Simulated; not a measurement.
# In2Fe2Ga6, r2SCAN: a self-consistent calculation at fixed positions

Program: an electronic-structure code (development build), plane waves with its own PAW datasets. The cell is a known structure type with other elements put in, at an estimated volume. It was generated, and needn't be a real material.

## Input

Lengths are in Å, energies in eV and positions fractional. Keys for the starting density, mixing and convergence are left out.

```yaml
crystal:
  lattice:
    - [3.805061, 0.0, 0.0]
    - [-1.902531, 3.295284, 0.0]
    - [0.0, 0.0, 13.924443]
  atoms:
    - { symbol: In, position: [0.0, 0.0, 0.0] }
    - { symbol: In, position: [0.0, 0.0, 0.5] }
    - { symbol: Fe, position: [0.66667, 0.33333, 0.25] }
    - { symbol: Fe, position: [0.33333, 0.66667, 0.75] }
    - { symbol: Ga, position: [0.66667, 0.33333, 0.085] }
    - { symbol: Ga, position: [0.33333, 0.66667, 0.585] }
    - { symbol: Ga, position: [0.66667, 0.33333, 0.415] }
    - { symbol: Ga, position: [0.33333, 0.66667, 0.915] }
    - { symbol: Ga, position: [0.0, 0.0, 0.25] }
    - { symbol: Ga, position: [0.0, 0.0, 0.75] }
kpoints:
  mp_grid: { grid: [6, 6, 2], shift: [0.0, 0.0, 0.5] }
magnetization:
  spin_polarized: false
scf:
  occupations: { method: fermi_dirac }
  lower_state_search: "off"
hamiltonian:
  pseudopotentials: { kind: paw }
  xc: r2scan
basis:
  ecutwfc: 500
```

## Result

- Free energy: -42928.3778 eV per cell, -4292.8378 eV per atom (its zero depends on the PAW datasets)
- Energy extrapolated to zero smearing: -42928.2476 eV per cell
- Valence electrons: 136
- k-points at the start of the run: 7
- Spin: not polarised

Electrons near each atom are the smooth valence density's integral over a sphere (radii in Å: In 1.40, Fe 1.40, Ga 1.40). The spheres may overlap, only waves up to 11 Å⁻¹ are summed, and the values aren't ionic charges.

| Atom | Electrons |
|---|---|
| In 1 | 11.98 |
| In 2 | 11.98 |
| Fe 3 | 16.24 |
| Fe 4 | 16.24 |
| Ga 5 | 12.38 |
| Ga 6 | 12.38 |
| Ga 7 | 12.38 |
| Ga 8 | 12.38 |
| Ga 9 | 12.49 |
| Ga 10 | 12.49 |

Long-wave Fourier components of the smooth valence density, as its integral over the cell times exp(-iG·r), in electrons:

| h k l | d, Å | Re | Im |
|---|---|---|---|
| 0 0 2 | 6.962 | -7.86 | 0.00 |
| 0 0 4 | 3.481 | 40.5 | 0.00 |
| 1 0 0 | 3.295 | 4.11 | 0.00 |
| 1 -1 0 | 3.295 | 4.11 | 0.00 |
| 0 1 0 | 3.295 | 4.11 | 0.00 |
| 1 0 1 | 3.207 | 37.3 | 0.00 |
| 1 0 -1 | 3.207 | -37.3 | 0.00 |
| 0 1 1 | 3.207 | -37.3 | 0.00 |
| 0 1 -1 | 3.207 | 37.3 | 0.00 |
| 1 -1 1 | 3.207 | -37.3 | 0.00 |
| 1 -1 -1 | 3.207 | 37.3 | 0.00 |
| 0 1 2 | 2.978 | -0.35 | 0.00 |
| 0 1 -2 | 2.978 | -0.35 | 0.00 |
| 1 0 2 | 2.978 | -0.35 | 0.00 |

This state isn't known to be the ground state.
